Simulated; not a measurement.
# Ba2Re2Tl2, a composed functional +U: a self-consistent calculation at fixed positions

Program: an electronic-structure code (development build), plane waves with its own PAW datasets. The cell is a known structure type with other elements put in, at an estimated volume. It was generated, and needn't be a real material.

## Input

Lengths are in Å, energies in eV and positions fractional. Keys for the starting density, mixing and convergence are left out.

```yaml
crystal:
  lattice:
    - [4.73284218, 0.0, 0.0]
    - [0.0, 4.73284218, 0.0]
    - [0.0, 0.0, 7.71194477]
  atoms:
    - { symbol: Ba, position: [0.0, 0.5, 0.19] }
    - { symbol: Ba, position: [0.5, 0.0, 0.81] }
    - { symbol: Re, position: [0.0, 0.0, 0.0] }
    - { symbol: Re, position: [0.5, 0.5, 0.0] }
    - { symbol: Tl, position: [0.0, 0.5, 0.68] }
    - { symbol: Tl, position: [0.5, 0.0, 0.32] }
kpoints:
  mp_grid: { grid: [4, 4, 3], shift: [0.0, 0.0, 0.0] }
magnetization:
  spin_polarized: false
scf:
  occupations: { method: cold, width: 0.0215 }
  lower_state_search: "off"
hamiltonian:
  pseudopotentials: { kind: paw }
  xc: { exchange: { pbe: 0.2, slater: 0.8 }, correlation: lyp }
  hubbard:
    projectors: all-electron-ortho-atomic
    sites: [{ species: Re, l: d, u_eff: 1.7 }]
basis:
  ecutwfc: 420
```

## Result

- Free energy: -54885.3456 eV per cell, -9147.5576 eV per atom (its zero depends on the PAW datasets)
- Energy extrapolated to zero smearing: -54885.3457 eV per cell
- Valence electrons: 76
- k-points at the start of the run: 12
- Spin: not polarised

Electrons near each atom are the smooth valence density's integral over a sphere (radii in Å: Ba 1.40, Re 1.40, Tl 1.40). The spheres may overlap, only waves up to 11 Å⁻¹ are summed, and the values aren't ionic charges.

| Atom | Electrons |
|---|---|
| Ba 1 | 7.73 |
| Ba 2 | 7.73 |
| Re 3 | 13.63 |
| Re 4 | 13.63 |
| Tl 5 | 11.23 |
| Tl 6 | 11.23 |

Eigenvalues of the Hubbard occupation matrices (for one spin):

- Re 3 5d: 0.60 0.67 0.70 0.70 0.70
- Re 4 5d: 0.60 0.67 0.70 0.70 0.70

Long-wave Fourier components of the smooth valence density, as its integral over the cell times exp(-iG·r), in electrons:

| h k l | d, Å | Re | Im |
|---|---|---|---|
| 0 0 1 | 7.712 | 23.6 | 0.00 |
| 0 1 1 | 4.034 | 0.00 | -6.29 |
| 0 1 -1 | 4.034 | 0.00 | 6.29 |
| 1 0 1 | 4.034 | 0.00 | 6.29 |
| 1 0 -1 | 4.034 | 0.00 | -6.29 |
| 0 0 2 | 3.856 | 2.30 | 0.00 |
| 1 1 0 | 3.347 | -5.15 | 0.00 |
| 1 -1 0 | 3.347 | -5.15 | 0.00 |
| 1 1 1 | 3.070 | 20.4 | 0.00 |
| 1 1 -1 | 3.070 | 20.4 | 0.00 |
| 1 -1 1 | 3.070 | 20.4 | 0.00 |
| 1 -1 -1 | 3.070 | 20.4 | 0.00 |
| 0 1 2 | 2.989 | 0.00 | 15.2 |
| 0 1 -2 | 2.989 | 0.00 | -15.2 |

This state isn't known to be the ground state.
